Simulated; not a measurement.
# Sn12O23, PBEsol: a self-consistent calculation at fixed positions

Program: an electronic-structure code (development build), plane waves with its own PAW datasets. The cell is a crystal's, with a point defect. It was generated, and needn't be a real material.

## Input

Lengths are in Å, energies in eV and positions fractional. Keys for the starting density, mixing and convergence are left out.

```yaml
crystal:
  lattice:
    - [4.72479948, 4.72479948, 0.0]
    - [-4.72479948, 4.72479948, 0.0]
    - [0.0, 0.0, 9.35510297]
  atoms:
    - { symbol: Sn, position: [0.0, 0.005423529, 0.004611845], spin: 0.3333 }
    - { symbol: Sn, position: [0.0, 0.0, 0.333333333] }
    - { symbol: Sn, position: [0.0, 0.005423529, 0.662054822], spin: 0.3333 }
    - { symbol: Sn, position: [0.5, 0.5, 0.0] }
    - { symbol: Sn, position: [0.5, 0.5, 0.333333333] }
    - { symbol: Sn, position: [0.5, 0.5, 0.666666667] }
    - { symbol: Sn, position: [0.5, 0.0, 0.166666667] }
    - { symbol: Sn, position: [0.5, 0.0, 0.5] }
    - { symbol: Sn, position: [0.5, 0.0, 0.833333333] }
    - { symbol: Sn, position: [0.0, 0.5, 0.166666667] }
    - { symbol: Sn, position: [0.0, 0.5, 0.5] }
    - { symbol: Sn, position: [0.0, 0.49156754, 0.833333333], spin: 0.3333 }
    - { symbol: O, position: [0.304, 0.0, 0.0] }
    - { symbol: O, position: [0.304, 0.0, 0.333333333] }
    - { symbol: O, position: [0.304, 0.0, 0.666666667] }
    - { symbol: O, position: [0.804, 0.5, 0.0] }
    - { symbol: O, position: [0.804, 0.5, 0.333333333] }
    - { symbol: O, position: [0.804, 0.5, 0.666666667] }
    - { symbol: O, position: [0.696, 0.0, 0.0] }
    - { symbol: O, position: [0.696, 0.0, 0.333333333] }
    - { symbol: O, position: [0.696, 0.0, 0.666666667] }
    - { symbol: O, position: [0.196, 0.5, 0.0] }
    - { symbol: O, position: [0.196, 0.5, 0.333333333] }
    - { symbol: O, position: [0.196, 0.5, 0.666666667] }
    - { symbol: O, position: [0.5, 0.696, 0.166666667] }
    - { symbol: O, position: [0.5, 0.696, 0.5] }
    - { symbol: O, position: [0.5, 0.696, 0.833333333] }
    - { symbol: O, position: [0.0, 0.196, 0.166666667] }
    - { symbol: O, position: [0.0, 0.196, 0.5] }
    - { symbol: O, position: [0.0, 0.196, 0.833333333] }
    - { symbol: O, position: [0.5, 0.304, 0.166666667] }
    - { symbol: O, position: [0.5, 0.304, 0.5] }
    - { symbol: O, position: [0.5, 0.304, 0.833333333] }
    - { symbol: O, position: [0.0, 0.804, 0.166666667] }
    - { symbol: O, position: [0.0, 0.804, 0.5] }
kpoints:
  mp_grid: { grid: [3, 3, 2], shift: [0.0, 0.0, 0.5] }
magnetization:
  spin_polarized: true
scf:
  occupations: { method: fermi_dirac, width: 0.0307 }
hamiltonian:
  pseudopotentials: { kind: paw }
  xc: pbesol
basis:
  ecutwfc: 420
total_charge: 1
```

## Result

- Free energy: -84305.9798 eV per cell, -2408.7423 eV per atom (its zero depends on the PAW datasets)
- Energy extrapolated to zero smearing: -84305.9728 eV per cell
- Valence electrons: 305
- k-points at the start of the run: 4
- Spin: collinear

Electrons near each atom are the smooth valence density's integral over a sphere (radii in Å: Sn 1.40, O 0.95). The spheres may overlap, only waves up to 11 Å⁻¹ are summed, and the values aren't ionic charges. The spin moments are the program's own, from other spheres that don't overlap.

| Atom | Electrons | Spin moment, μB |
|---|---|---|
| Sn 1 | 12.78 | 0.01 |
| Sn 2 | 12.89 | 0.00 |
| Sn 3 | 12.78 | 0.01 |
| Sn 4 | 12.89 | 0.00 |
| Sn 5 | 12.88 | 0.00 |
| Sn 6 | 12.89 | 0.00 |
| Sn 7 | 12.88 | 0.00 |
| Sn 8 | 12.88 | 0.00 |
| Sn 9 | 12.89 | 0.00 |
| Sn 10 | 12.88 | 0.00 |
| Sn 11 | 12.88 | 0.00 |
| Sn 12 | 12.77 | 0.01 |
| O 13 | 5.77 | 0.01 |
| O 14 | 5.78 | 0.00 |
| O 15 | 5.77 | 0.01 |
| O 16 | 5.76 | 0.01 |
| O 17 | 5.78 | 0.00 |
| O 18 | 5.76 | 0.01 |
| O 19 | 5.77 | 0.01 |
| O 20 | 5.78 | 0.00 |
| O 21 | 5.77 | 0.01 |
| O 22 | 5.76 | 0.01 |
| O 23 | 5.78 | 0.00 |
| O 24 | 5.76 | 0.01 |
| O 25 | 5.78 | 0.00 |
| O 26 | 5.78 | 0.00 |
| O 27 | 5.78 | 0.00 |
| O 28 | 5.80 | 0.00 |
| O 29 | 5.80 | 0.00 |
| O 30 | 5.78 | 0.02 |
| O 31 | 5.78 | 0.00 |
| O 32 | 5.78 | 0.00 |
| O 33 | 5.78 | 0.00 |
| O 34 | 5.77 | 0.01 |
| O 35 | 5.77 | 0.01 |

Long-wave Fourier components of the smooth valence density, as its integral over the cell times exp(-iG·r), in electrons:

| h k l | d, Å | Re | Im |
|---|---|---|---|
| 0 0 1 | 9.355 | -3.31 | -5.74 |
| 0 1 0 | 6.682 | -1.92 | -6.86 |
| 1 0 0 | 6.682 | -5.83 | 0.00 |
| 0 1 1 | 5.437 | 4.20 | -5.21 |
| 0 1 -1 | 5.437 | -6.61 | -1.03 |
| 1 0 1 | 5.437 | -3.09 | -5.36 |
| 1 0 -1 | 5.437 | -3.09 | 5.36 |
| 1 1 0 | 4.725 | -1.78 | -6.40 |
| 1 -1 0 | 4.725 | -1.78 | 6.40 |
| 0 0 2 | 4.678 | 3.21 | -5.57 |
| 1 1 1 | 4.217 | 3.92 | -4.83 |
| 1 1 -1 | 4.217 | -6.14 | -0.98 |
| 1 -1 1 | 4.217 | -6.14 | 0.98 |
| 1 -1 -1 | 4.217 | 3.92 | 4.83 |

This state isn't known to be the ground state.
